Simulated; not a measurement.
# Tb2As2, r2SCAN +U: a self-consistent calculation at fixed positions

Program: an electronic-structure code (development build), plane waves with its own PAW datasets. The cell is a known structure type with other elements put in, at an estimated volume. It was generated, and needn't be a real material.

## Input

Lengths are in Å, energies in eV and positions fractional. Keys for the starting density, mixing and convergence are left out.

```yaml
crystal:
  lattice:
    - [5.72752511, 2.86376255, 2.86376255]
    - [2.86376255, 5.72752511, 2.86376255]
    - [2.86376255, 2.86376255, 5.72752511]
  atoms:
    - { symbol: Tb, position: [0.0, 0.0, 0.0], spin: 6.0 }
    - { symbol: Tb, position: [0.5, 0.5, 0.5], spin: -6.0 }
    - { symbol: As, position: [0.25, 0.25, 0.25] }
    - { symbol: As, position: [0.75, 0.75, 0.75] }
kpoints:
  mp_grid: { grid: [5, 5, 5], shift: [0.0, 0.0, 0.0] }
magnetization:
  spin_polarized: true
scf:
  occupations: { method: fermi_dirac, width: 0.0835 }
hamiltonian:
  pseudopotentials: { kind: paw }
  xc: r2scan
  hubbard:
    projectors: all-electron-ortho-atomic
    sites: [{ species: Tb, l: f, u_eff: 7.05 }]
basis:
  ecutwfc: 500
```

## Result

- Free energy: -29649.5663 eV per cell, -7412.3916 eV per atom (its zero depends on the PAW datasets)
- Energy extrapolated to zero smearing: -29649.5615 eV per cell
- Valence electrons: 68
- k-points at the start of the run: 19
- Spin: collinear
- Total spin moment of the cell: about 0.0 μB

Electrons near each atom are the smooth valence density's integral over a sphere (radii in Å: Tb 1.40, As 1.40). The spheres may overlap, only waves up to 11 Å⁻¹ are summed, and the values aren't ionic charges. The spin moments are the program's own, from other spheres that don't overlap.

| Atom | Electrons | Spin moment, μB |
|---|---|---|
| Tb 1 | 16.70 | 6.07 |
| Tb 2 | 16.70 | -6.07 |
| As 3 | 14.38 | 0.00 |
| As 4 | 14.38 | 0.00 |

Long-wave Fourier components of the smooth valence density, as its integral over the cell times exp(-iG·r), in electrons:

| h k l | d, Å | Re | Im |
|---|---|---|---|
| 0 1 1 | 3.307 | 2.99 | 0.00 |
| 1 0 1 | 3.307 | 2.99 | 0.00 |
| 1 1 0 | 3.307 | 2.99 | 0.00 |
| 2 2 2 | 3.307 | 2.99 | 0.00 |
| 1 2 1 | 2.864 | 41.7 | 0.00 |
| 1 1 2 | 2.864 | 41.7 | 0.00 |
| 2 1 1 | 2.864 | 41.7 | 0.00 |
| 1 0 -1 | 2.025 | 29.8 | 0.00 |
| 1 -1 0 | 2.025 | 29.8 | 0.00 |
| 0 1 -1 | 2.025 | 29.8 | 0.00 |
| 2 3 3 | 2.025 | 29.8 | 0.00 |
| 3 2 3 | 2.025 | 29.8 | 0.00 |
| 3 3 2 | 2.025 | 29.8 | 0.00 |
| 0 2 0 | 1.727 | 0.16 | 0.00 |

This state isn't known to be the ground state. An open f shell has many self-consistent states, and a run often ends in a higher one.
